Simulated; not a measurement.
# Pb2S4N4C4, r2SCAN: a self-consistent calculation at fixed positions

Program: an electronic-structure code (development build), plane waves with its own PAW datasets. The cell is a slab in vacuum. It was generated, and needn't be a real material.

## Input

Lengths are in Å, energies in eV and positions fractional. Keys for the starting density, mixing and convergence are left out.

```yaml
crystal:
  lattice:
    - [6.532034, 0.0, 0.0]
    - [-3.324749, 9.686176, 0.0]
    - [0.0, 0.0, 20.62934253]
  atoms:
    - { symbol: Pb, position: [0.015698, 0.822528, 0.45176264] }
    - { symbol: Pb, position: [0.61855, 0.444575, 0.55424714] }
    - { symbol: S, position: [0.390971, 0.865443, 0.54843799] }
    - { symbol: S, position: [0.981992, 0.03495, 0.54774464] }
    - { symbol: S, position: [0.262594, 0.392988, 0.45357614] }
    - { symbol: S, position: [0.694322, 0.237621, 0.44982791] }
    - { symbol: "N", position: [0.641503, 0.711828, 0.50978104] }
    - { symbol: "N", position: [0.399266, 0.205567, 0.58796554] }
    - { symbol: "N", position: [0.031386, 0.570434, 0.49083575] }
    - { symbol: "N", position: [0.248733, 0.071973, 0.41203446] }
    - { symbol: C, position: [0.539728, 0.781112, 0.53068232] }
    - { symbol: C, position: [0.220229, 0.128568, 0.56890257] }
    - { symbol: C, position: [0.127066, 0.495566, 0.47320698] }
    - { symbol: C, position: [0.42949, 0.140969, 0.43079046] }
kpoints:
  mp_grid: { grid: [3, 2, 1], shift: [0.5, 0.0, 0.0] }
magnetization:
  spin_polarized: false
scf:
  occupations: { method: fermi_dirac, width: 0.0309 }
  lower_state_search: "off"
hamiltonian:
  pseudopotentials: { kind: paw }
  xc: r2scan
efield:
  axis: 3
  dipole_correction: true
  amplitude: 0.015
basis:
  ecutwfc: 500
```

## Result

- Free energy: -30007.1586 eV per cell, -2143.3685 eV per atom (its zero depends on the PAW datasets)
- Energy extrapolated to zero smearing: -30007.1586 eV per cell
- Valence electrons: 88
- k-points at the start of the run: 4
- Spin: not polarised

Electrons near each atom are the smooth valence density's integral over a sphere (radii in Å: Pb 1.40, S 1.32, N 1.02, C 1.06). The spheres may overlap, only waves up to 11 Å⁻¹ are summed, and the values aren't ionic charges.

| Atom | Electrons |
|---|---|
| Pb 1 | 11.70 |
| Pb 2 | 11.70 |
| S 3 | 5.81 |
| S 4 | 5.68 |
| S 5 | 5.62 |
| S 6 | 5.42 |
| N 7 | 5.28 |
| N 8 | 5.15 |
| N 9 | 5.27 |
| N 10 | 5.16 |
| C 11 | 4.91 |
| C 12 | 4.63 |
| C 13 | 4.77 |
| C 14 | 4.50 |

Long-wave Fourier components of the smooth valence density, as its integral over the cell times exp(-iG·r), in electrons:

| h k l | d, Å | Re | Im |
|---|---|---|---|
| 0 0 1 | 20.629 | -81.8 | 0.56 |
| 0 0 2 | 10.315 | 65.2 | -0.93 |
| 0 1 0 | 9.686 | 1.07 | -1.19 |
| 0 1 1 | 8.768 | 1.60 | -2.63 |
| 0 1 -1 | 8.768 | -1.42 | 1.91 |
| 0 1 2 | 7.061 | -5.65 | 8.23 |
| 0 1 -2 | 7.061 | -0.53 | 0.57 |
| 0 0 3 | 6.876 | -42.5 | 1.01 |
| 1 -1 0 | 6.201 | 11.0 | -23.3 |
| 1 0 0 | 6.178 | -3.51 | -7.28 |
| 1 -1 1 | 5.939 | -10.6 | 23.6 |
| 1 -1 -1 | 5.939 | -8.98 | 17.3 |
| 1 0 1 | 5.918 | -0.52 | -1.18 |
| 1 0 -1 | 5.918 | 5.79 | 13.0 |

This state isn't known to be the ground state.
